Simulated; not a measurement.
# H8Al8Sr4, a composed functional: a self-consistent calculation at fixed positions

Program: an electronic-structure code (development build), plane waves with its own PAW datasets. The cell is disordered. It was generated, and needn't be a real material.

## Input

Lengths are in Å, energies in eV and positions fractional. Keys for the starting density, mixing and convergence are left out.

```yaml
crystal:
  lattice:
    - [8.020201, -1.060427, -1.011596]
    - [0.564927, 7.06492, -0.425448]
    - [0.562006, 0.896363, 6.000568]
  atoms:
    - { symbol: H, position: [0.234548, 0.719651, 0.378753] }
    - { symbol: H, position: [0.077911, 0.270682, 0.560938] }
    - { symbol: H, position: [0.553529, 0.555983, 0.757581] }
    - { symbol: H, position: [0.747587, 0.362583, 0.726438] }
    - { symbol: H, position: [0.84206, 0.895432, 0.542596] }
    - { symbol: H, position: [0.775686, 0.1502, 0.107898] }
    - { symbol: H, position: [0.294776, 0.299128, 0.483812] }
    - { symbol: H, position: [0.952226, 0.49705, 0.663974] }
    - { symbol: Al, position: [0.023751, 0.128859, 0.184692] }
    - { symbol: Al, position: [0.347112, 0.129458, 0.164683] }
    - { symbol: Al, position: [0.544658, 0.209857, 0.832834] }
    - { symbol: Al, position: [0.969694, 0.77024, 0.323568] }
    - { symbol: Al, position: [0.132146, 0.463623, 0.302155] }
    - { symbol: Al, position: [0.886494, 0.435896, 0.996058] }
    - { symbol: Al, position: [0.630602, 0.037231, 0.369684] }
    - { symbol: Al, position: [0.845554, 0.319134, 0.434438] }
    - { symbol: Sr, position: [0.720494, 0.82727, 0.91535] }
    - { symbol: Sr, position: [0.245936, 0.469697, 0.820647] }
    - { symbol: Sr, position: [0.233681, 0.97024, 0.656287] }
    - { symbol: Sr, position: [0.515974, 0.532318, 0.344427] }
kpoints:
  mp_grid: { grid: [3, 3, 3], shift: [0.0, 0.5, 0.0] }
magnetization:
  spin_polarized: false
scf:
  occupations: { method: cold, width: 0.0604 }
  lower_state_search: "off"
hamiltonian:
  pseudopotentials: { kind: paw }
  xc:
    exchange: { pbe: { weight: 1.0, kappa: 1.078, mu: 0.1682 } }
    correlation: pbe
basis:
  ecutwfc: 420
```

## Result

- Free energy: -18428.0194 eV per cell, -921.4010 eV per atom (its zero depends on the PAW datasets)
- Energy extrapolated to zero smearing: -18428.0187 eV per cell
- Valence electrons: 72
- k-points at the start of the run: 14
- Spin: not polarised

Electrons near each atom are the smooth valence density's integral over a sphere (radii in Å: H 0.66, Al 1.40, Sr 1.40). The spheres may overlap, only waves up to 11 Å⁻¹ are summed, and the values aren't ionic charges.

| Atom | Electrons |
|---|---|
| H 1 | 0.59 |
| H 2 | 0.61 |
| H 3 | 0.59 |
| H 4 | 0.61 |
| H 5 | 0.59 |
| H 6 | 0.58 |
| H 7 | 0.61 |
| H 8 | 0.58 |
| Al 9 | 2.14 |
| Al 10 | 2.02 |
| Al 11 | 1.88 |
| Al 12 | 1.93 |
| Al 13 | 2.20 |
| Al 14 | 2.02 |
| Al 15 | 1.90 |
| Al 16 | 2.08 |
| Sr 17 | 8.08 |
| Sr 18 | 8.15 |
| Sr 19 | 8.06 |
| Sr 20 | 8.06 |

Long-wave Fourier components of the smooth valence density, as its integral over the cell times exp(-iG·r), in electrons:

| h k l | d, Å | Re | Im |
|---|---|---|---|
| 1 0 0 | 8.136 | -3.60 | -4.63 |
| 0 1 0 | 7.063 | -5.07 | 0.24 |
| 0 0 1 | 6.059 | -1.62 | 5.12 |
| 1 -1 0 | 5.440 | 9.36 | 4.70 |
| 1 1 0 | 5.233 | -1.89 | 1.33 |
| 1 0 -1 | 4.972 | -5.75 | 4.74 |
| 0 1 1 | 4.825 | -1.46 | 5.18 |
| 1 0 1 | 4.754 | 6.99 | 8.59 |
| 0 1 -1 | 4.402 | 1.75 | -1.44 |
| 1 -1 -1 | 4.272 | 1.23 | 8.71 |
| 2 0 0 | 4.068 | -11.0 | -3.97 |
| 1 1 1 | 4.038 | -10.5 | 0.04 |
| 1 1 -1 | 3.887 | -7.67 | 13.1 |
| 1 -1 1 | 3.856 | 0.90 | 5.32 |

This state isn't known to be the ground state.
